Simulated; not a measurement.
# OGe, r2SCAN: a self-consistent calculation at fixed positions

Program: an electronic-structure code (development build), plane waves with its own PAW datasets. The cell is a known structure type with other elements put in, at an estimated volume. It was generated, and needn't be a real material.

## Input

Lengths are in Å, energies in eV and positions fractional. Keys for the starting density, mixing and convergence are left out.

```yaml
crystal:
  lattice:
    - [0.0, 2.274824, 2.274824]
    - [2.274824, 0.0, 2.274824]
    - [2.274824, 2.274824, 0.0]
  atoms:
    - { symbol: O, position: [0.5, 0.5, 0.5] }
    - { symbol: Ge, position: [0.0, 0.0, 0.0] }
kpoints:
  mp_grid: { grid: [7, 7, 7], shift: [0.0, 0.0, 0.0] }
magnetization:
  spin_polarized: false
scf:
  occupations: { method: fermi_dirac }
  lower_state_search: "off"
hamiltonian:
  pseudopotentials: { kind: paw }
  xc: r2scan
basis:
  ecutwfc: 500
```

## Result

- Free energy: -4869.6826 eV per cell, -2434.8413 eV per atom (its zero depends on the PAW datasets)
- Energy extrapolated to zero smearing: -4869.6802 eV per cell
- Valence electrons: 20
- k-points at the start of the run: 20
- Spin: not polarised

Electrons near each atom are the smooth valence density's integral over a sphere (radii in Å: O 0.95, Ge 1.40). The spheres may overlap, only waves up to 11 Å⁻¹ are summed, and the values aren't ionic charges.

| Atom | Electrons |
|---|---|
| O 1 | 5.62 |
| Ge 2 | 12.80 |

Long-wave Fourier components of the smooth valence density, as the integral over the cell of the density times exp(-iG·r), in electrons:

| h k l | d, Å | Re | Im |
|---|---|---|---|
| 0 0 1 | 2.627 | 4.83 | 0.00 |
| 0 1 0 | 2.627 | 4.83 | 0.00 |
| 1 0 0 | 2.627 | 4.83 | 0.00 |
| 1 1 1 | 2.627 | 4.83 | 0.00 |
| 0 1 1 | 2.275 | 11.6 | 0.00 |
| 1 0 1 | 2.275 | 11.6 | 0.00 |
| 1 1 0 | 2.275 | 11.6 | 0.00 |
| 0 1 -1 | 1.609 | 8.10 | 0.00 |
| 1 0 -1 | 1.609 | 8.10 | 0.00 |
| 1 1 2 | 1.609 | 8.10 | 0.00 |
| 1 2 1 | 1.609 | 8.10 | 0.00 |
| 1 -1 0 | 1.609 | 8.10 | 0.00 |
| 2 1 1 | 1.609 | 8.10 | 0.00 |
| 0 1 2 | 1.372 | 3.70 | 0.00 |

This state isn't known to be the ground state.
